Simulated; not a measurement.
# Au2Rb2I5K, PBE: a self-consistent calculation at fixed positions

Program: an electronic-structure code (development build), plane waves with its own PAW datasets. The cell is a crystal's, with a point defect. It was generated, and needn't be a real material.

## Input

Lengths are in Å, energies in eV and positions fractional. Keys for the starting density, mixing and convergence are left out.

```yaml
crystal:
  lattice:
    - [3.284343, 3.862643, 5.745837]
    - [3.28569, -3.865633, 5.747077]
    - [8.498958, -0.001482, 0.001017]
  atoms:
    - { symbol: Au, position: [0.963557, 0.020038, 0.011724] }
    - { symbol: Au, position: [0.462358, 0.500224, 0.51015] }
    - { symbol: Rb, position: [0.716175, 0.727598, 0.76809] }
    - { symbol: Rb, position: [0.254218, 0.257295, 0.255995] }
    - { symbol: I, position: [0.241025, 0.849854, 0.176539] }
    - { symbol: K, position: [0.164297, 0.750574, 0.833045] }
    - { symbol: I, position: [0.704606, 0.216904, 0.807297] }
    - { symbol: I, position: [0.791288, 0.276293, 0.163175] }
    - { symbol: I, position: [0.720038, 0.689189, 0.367447] }
    - { symbol: I, position: [0.310411, 0.278456, 0.624623] }
kpoints:
  mp_grid: { grid: [3, 3, 3], shift: [0.0, 0.0, 0.5] }
magnetization:
  spin_polarized: false
scf:
  occupations: { method: gaussian, width: 0.1237 }
  lower_state_search: "off"
hamiltonian:
  pseudopotentials: { kind: paw }
  xc: pbe
total_charge: -2
basis:
  ecutwfc: 420
```

## Result

- Free energy: -71921.3452 eV per cell, -7192.1345 eV per atom (its zero depends on the PAW datasets)
- Energy extrapolated to zero smearing: -71921.3272 eV per cell
- Valence electrons: 152
- k-points at the start of the run: 14
- Spin: not polarised

Electrons near each atom are the smooth valence density's integral over a sphere (radii in Å: Au 1.40, Rb 1.40, I 1.40, K 1.40). The spheres may overlap, only waves up to 11 Å⁻¹ are summed, and the values aren't ionic charges.

| Atom | Electrons |
|---|---|
| Au 1 | 18.35 |
| Au 2 | 18.32 |
| Rb 3 | 7.48 |
| Rb 4 | 7.49 |
| I 5 | 15.26 |
| K 6 | 8.03 |
| I 7 | 15.22 |
| I 8 | 15.44 |
| I 9 | 15.22 |
| I 10 | 15.59 |

Long-wave Fourier components of the smooth valence density, as its integral over the cell times exp(-iG·r), in electrons:

| h k l | d, Å | Re | Im |
|---|---|---|---|
| 0 0 1 | 7.378 | 3.49 | -6.51 |
| 0 1 0 | 6.414 | -0.24 | -12.7 |
| 1 0 0 | 6.412 | -5.67 | 7.86 |
| 1 1 1 | 6.294 | 6.71 | -9.30 |
| 1 1 0 | 5.746 | 39.3 | 0.21 |
| 0 1 1 | 5.683 | 53.2 | -6.97 |
| 1 0 1 | 5.681 | 38.7 | 1.52 |
| 0 1 -1 | 4.288 | 26.6 | -0.21 |
| 1 0 -1 | 4.288 | 36.8 | 18.7 |
| 1 1 2 | 4.191 | 15.0 | -4.73 |
| 1 -1 0 | 3.864 | 22.4 | -6.83 |
| 1 2 1 | 3.832 | 16.1 | -4.53 |
| 2 1 1 | 3.830 | 6.28 | 9.60 |
| 1 1 -1 | 3.725 | 55.3 | -0.64 |

This state isn't known to be the ground state.
